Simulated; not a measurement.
# O6Se2Ge2, r2SCAN: a self-consistent calculation at fixed positions

Program: an electronic-structure code (development build), plane waves with its own PAW datasets. The cell is a known structure type with other elements put in, then strained and with its atoms displaced. It was generated, and needn't be a real material.

## Input

Lengths are in Å, energies in eV and positions fractional. Keys for the starting density, mixing and convergence are left out.

```yaml
crystal:
  lattice:
    - [4.99155, 0.064194, -0.008717]
    - [0.107301, 8.402862, 0.072665]
    - [-0.005379, 0.026823, 3.162375]
  atoms:
    - { symbol: O, position: [0.243983, 0.05366, 0.535287] }
    - { symbol: O, position: [0.74573, 0.89165, 0.484134] }
    - { symbol: O, position: [0.256421, 0.435702, 0.54607] }
    - { symbol: O, position: [0.714959, 0.5506, 0.486995] }
    - { symbol: Se, position: [0.487257, 0.981978, 0.000692] }
    - { symbol: Se, position: [0.501205, 0.499536, 0.991463] }
    - { symbol: Ge, position: [0.124413, 0.260469, 0.534587] }
    - { symbol: Ge, position: [0.992329, 0.744042, 0.503213] }
    - { symbol: O, position: [0.862631, 0.255608, 0.087102] }
    - { symbol: O, position: [0.149536, 0.728163, 0.027753] }
kpoints:
  mp_grid: { grid: [4, 2, 6], shift: [0.0, 0.0, 0.0] }
magnetization:
  spin_polarized: false
scf:
  occupations: { method: cold, width: 0.0661 }
  lower_state_search: "off"
hamiltonian:
  pseudopotentials: { kind: paw }
  xc: r2scan
basis:
  ecutwfc: 500
```

## Result

- Free energy: -22962.4564 eV per cell, -2296.2456 eV per atom (its zero depends on the PAW datasets)
- Energy extrapolated to zero smearing: -22962.4568 eV per cell
- Valence electrons: 96
- k-points at the start of the run: 28
- Spin: not polarised

Electrons near each atom are the smooth valence density's integral over a sphere (radii in Å: O 0.95, Se 1.40, Ge 1.40). The spheres may overlap, only waves up to 11 Å⁻¹ are summed, and the values aren't ionic charges.

| Atom | Electrons |
|---|---|
| O 1 | 5.70 |
| O 2 | 5.74 |
| O 3 | 5.90 |
| O 4 | 5.68 |
| Se 5 | 14.96 |
| Se 6 | 15.31 |
| Ge 7 | 14.25 |
| Ge 8 | 14.33 |
| O 9 | 5.54 |
| O 10 | 5.82 |

Long-wave Fourier components of the smooth valence density, as its integral over the cell times exp(-iG·r), in electrons:

| h k l | d, Å | Re | Im |
|---|---|---|---|
| 0 1 0 | 8.400 | -3.26 | 2.82 |
| 1 0 0 | 4.990 | -1.57 | -8.83 |
| 1 1 0 | 4.340 | -8.60 | -0.06 |
| 1 -1 0 | 4.243 | 8.54 | -1.93 |
| 0 2 0 | 4.200 | 5.74 | 5.04 |
| 1 2 0 | 3.255 | -46.7 | 0.80 |
| 1 -2 0 | 3.174 | -43.1 | 6.03 |
| 0 0 1 | 3.162 | -6.29 | 1.02 |
| 0 1 1 | 2.976 | 2.33 | -0.36 |
| 0 1 -1 | 2.943 | -0.66 | 1.27 |
| 0 3 0 | 2.800 | 0.74 | 2.93 |
| 1 0 -1 | 2.675 | -34.7 | 4.74 |
| 1 0 1 | 2.666 | -24.3 | 3.36 |
| 1 1 1 | 2.562 | 18.2 | -6.69 |

This state isn't known to be the ground state.
